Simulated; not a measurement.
# O8Re2Bi, a composed functional: a self-consistent calculation at fixed positions

Program: an electronic-structure code (development build), plane waves with its own PAW datasets. The cell is a crystal's, with a point defect. It was generated, and needn't be a real material.

## Input

Lengths are in Å, energies in eV and positions fractional. Keys for the starting density, mixing and convergence are left out.

```yaml
crystal:
  lattice:
    - [3.733168, 0.022752, -0.017834]
    - [1.822389, -7.238996, 0.024351]
    - [0.025708, 0.024689, -5.324586]
  atoms:
    - { symbol: O, position: [0.200351, 0.622746, 0.517413] }
    - { symbol: O, position: [0.801794, 0.380707, 0.017771] }
    - { symbol: O, position: [0.803651, 0.380842, 0.483679] }
    - { symbol: O, position: [0.169556, 0.62026, 0.972863] }
    - { symbol: Re, position: [0.096797, 0.841559, 0.751295] }
    - { symbol: Re, position: [0.930712, 0.161932, 0.253247] }
    - { symbol: Bi, position: [0.732846, 0.628287, 0.258472] }
    - { symbol: O, position: [0.585604, 0.81734, 0.749233] }
    - { symbol: O, position: [0.41338, 0.17996, 0.258426] }
    - { symbol: O, position: [0.008926, 0.003524, 0.002822] }
    - { symbol: O, position: [0.996964, 0.999991, 0.508889] }
kpoints:
  mp_grid: { grid: [5, 3, 4], shift: [0.0, 0.5, 0.5] }
magnetization:
  spin_polarized: false
scf:
  occupations: { method: gaussian, width: 0.0374 }
  lower_state_search: "off"
hamiltonian:
  pseudopotentials: { kind: paw }
  xc: { exchange: pbe, correlation: none }
basis:
  ecutwfc: 420
```

## Result

- Free energy: -38215.1391 eV per cell, -3474.1036 eV per atom (its zero depends on the PAW datasets)
- Energy extrapolated to zero smearing: -38215.1364 eV per cell
- Valence electrons: 93
- k-points at the start of the run: 30
- Spin: not polarised

Electrons near each atom are the smooth valence density's integral over a sphere (radii in Å: O 0.95, Re 1.40, Bi 1.40). The spheres may overlap, only waves up to 11 Å⁻¹ are summed, and the values aren't ionic charges.

| Atom | Electrons |
|---|---|
| O 1 | 5.66 |
| O 2 | 5.55 |
| O 3 | 5.59 |
| O 4 | 5.63 |
| Re 5 | 15.30 |
| Re 6 | 15.07 |
| Bi 7 | 12.82 |
| O 8 | 5.87 |
| O 9 | 5.84 |
| O 10 | 6.03 |
| O 11 | 6.01 |

Long-wave Fourier components of the smooth valence density, as its integral over the cell times exp(-iG·r), in electrons:

| h k l | d, Å | Re | Im |
|---|---|---|---|
| 0 1 0 | 7.250 | 4.27 | 9.14 |
| 0 0 1 | 5.324 | -1.13 | -10.9 |
| 0 1 -1 | 4.310 | 21.6 | -7.30 |
| 0 1 1 | 4.273 | -21.2 | 7.00 |
| 1 0 0 | 3.626 | 23.7 | 7.80 |
| 0 2 0 | 3.625 | -4.03 | -9.28 |
| 1 1 0 | 3.604 | 19.6 | -8.82 |
| 1 0 1 | 3.013 | 14.1 | 0.22 |
| 0 2 -1 | 3.009 | 27.3 | -0.20 |
| 1 1 1 | 2.994 | -10.9 | 6.19 |
| 0 2 1 | 2.984 | -26.4 | 1.43 |
| 1 0 -1 | 2.981 | -12.2 | -0.88 |
| 1 1 -1 | 2.975 | 9.92 | -5.76 |
| 1 -1 0 | 2.972 | 0.67 | -5.58 |

This state isn't known to be the ground state.
